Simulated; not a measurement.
# Cu2O2, a composed functional: a self-consistent calculation at fixed positions

Program: an electronic-structure code (development build), plane waves with its own PAW datasets. The cell is a known structure type with other elements put in, then strained and with its atoms displaced. It was generated, and needn't be a real material.

## Input

Lengths are in Å, energies in eV and positions fractional. Keys for the starting density, mixing and convergence are left out.

```yaml
crystal:
  lattice:
    - [1.581878, 2.714582, -0.01699]
    - [-1.577825, 2.712249, 0.009693]
    - [-0.04275, -0.006749, 5.064787]
  atoms:
    - { symbol: Cu, position: [0.336479, 0.439136, 0.492648], spin: 1.0 }
    - { symbol: Cu, position: [0.728245, 0.657347, 0.022872], spin: 1.0 }
    - { symbol: O, position: [0.773056, 0.608331, 0.31756], spin: 0.0 }
    - { symbol: O, position: [0.405698, 0.291085, 0.905204], spin: 0.0 }
kpoints:
  mp_grid: { grid: [4, 4, 2], shift: [0, 0, 0] }
magnetization:
  spin_polarized: true
scf:
  occupations: { method: fermi_dirac }
hamiltonian:
  pseudopotentials: { kind: paw }
  xc: { preset: r2scan0, exx: 0.135 }
basis:
  ecutwfc: 500
```

## Result

The hybrid ran on the mesh above. Its free energy and density were then corrected to a 7×7×4 mesh, by adding the change that an r2SCAN run showed between the two meshes.

- Free energy: -14391.3149 eV per cell, -3597.8287 eV per atom (its zero depends on the PAW datasets)
- Valence electrons: 50
- k-points at the start of the run: 20
- Spin: collinear
- Total spin moment of the cell: about 2.2 μB

Electrons near each atom are the smooth valence density's integral over a sphere (radii in Å: Cu 1.40, O 0.95). The spheres may overlap, only waves up to 11 Å⁻¹ are summed, and the values aren't ionic charges. The spin moments are the program's own, from other spheres that don't overlap.

| Atom | Electrons | Spin moment, μB |
|---|---|---|
| Cu 1 | 18.97 | 0.45 |
| Cu 2 | 20.74 | 0.74 |
| O 3 | 6.08 | 0.31 |
| O 4 | 5.74 | 0.31 |

Long-wave Fourier components of the smooth valence density, as its integral over the cell times exp(-iG·r), in electrons:

| h k l | d, Å | Re | Im |
|---|---|---|---|
| 0 0 1 | 5.064 | 2.08 | -5.14 |
| 1 0 0 | 2.732 | -12.0 | 3.53 |
| 0 1 0 | 2.729 | -24.8 | 4.89 |
| 1 1 0 | 2.713 | -12.6 | 5.78 |
| 0 0 2 | 2.532 | 24.9 | 4.16 |
| 1 0 -1 | 2.421 | -3.81 | 22.2 |
| 0 1 1 | 2.416 | 11.0 | 15.2 |
| 1 1 -1 | 2.394 | -6.56 | -20.3 |
| 1 1 1 | 2.389 | -16.4 | -14.0 |
| 0 1 -1 | 2.389 | -0.12 | 7.73 |
| 1 0 1 | 2.389 | 8.08 | 18.7 |
| 1 0 -2 | 1.872 | -11.4 | 0.48 |
| 0 1 2 | 1.868 | -10.4 | 1.05 |
| 1 1 -2 | 1.854 | -1.05 | 5.87 |

This state isn't known to be the ground state.
